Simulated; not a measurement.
# GdCr, PBE +U with spin-orbit coupling: a self-consistent calculation at fixed positions

Program: an electronic-structure code (development build), plane waves with its own PAW datasets. The cell is a known structure type with other elements put in, at an estimated volume. It was generated, and needn't be a real material.

## Input

Lengths are in Å, energies in eV and positions fractional. Keys for the starting density, mixing and convergence are left out.

```yaml
crystal:
  lattice:
    - [0.0, 2.780371, 2.780371]
    - [2.780371, 0.0, 2.780371]
    - [2.780371, 2.780371, 0.0]
  atoms:
    - { symbol: Gd, position: [0.0, 0.0, 0.0] }
    - { symbol: Cr, position: [0.5, 0.5, 0.5] }
kpoints:
  mp_grid: { grid: [6, 6, 6], shift: [0.0, 0.0, 0.0] }
magnetization:
  noncollinear: true
  spin_orbit: true
scf:
  occupations: { method: fermi_dirac, width: 0.1146 }
hamiltonian:
  pseudopotentials: { kind: paw_fr }
  xc: pbe
  hubbard:
    projectors: all-electron-ortho-atomic
    sites: [{ species: Gd, l: f, u_eff: 5.43 }]
basis:
  ecutwfc: 420
```

## Result

- Free energy: -12709.7085 eV per cell, -6354.8542 eV per atom (its zero depends on the PAW datasets)
- Energy extrapolated to zero smearing: -12709.5748 eV per cell
- Valence electrons: 32
- k-points at the start of the run: 112 (the crystal's symmetry wasn't imposed)
- Spin: spinor wavefunctions, with every site's spin moment under 0.01 μB

Electrons near each atom are the smooth valence density's integral over a sphere (radii in Å: Gd 1.40, Cr 1.40). The spheres may overlap, only waves up to 11 Å⁻¹ are summed, and the values aren't ionic charges.

| Atom | Electrons |
|---|---|
| Gd 1 | 16.13 |
| Cr 2 | 13.28 |

Eigenvalues of the Hubbard occupation matrices (spin and orbital together):

- Gd 1 4f: 0.00 0.00 0.00 0.00 0.00 0.00 0.79 0.79 0.98 0.98 0.98 0.98 0.99 0.99

Long-wave Fourier components of the smooth valence density, as its integral over the cell times exp(-iG·r), in electrons:

| h k l | d, Å | Re | Im |
|---|---|---|---|
| 0 0 1 | 3.211 | 1.36 | 0.00 |
| 0 1 0 | 3.211 | 1.36 | 0.00 |
| 1 0 0 | 3.211 | 1.36 | 0.00 |
| 1 1 1 | 3.211 | 1.36 | 0.00 |
| 0 1 1 | 2.780 | 18.7 | 0.00 |
| 1 0 1 | 2.780 | 18.7 | 0.00 |
| 1 1 0 | 2.780 | 18.7 | 0.00 |
| 1 2 1 | 1.966 | 13.0 | 0.00 |
| 2 1 1 | 1.966 | 13.0 | 0.00 |
| 0 1 -1 | 1.966 | 13.0 | 0.00 |
| 1 0 -1 | 1.966 | 13.0 | 0.00 |
| 1 1 2 | 1.966 | 13.0 | 0.00 |
| 1 -1 0 | 1.966 | 13.0 | 0.00 |
| 1 1 -1 | 1.677 | -0.60 | 0.00 |

A later search on this cell and these settings reached a state 4160 meV per atom lower, so the state above isn't the ground state.
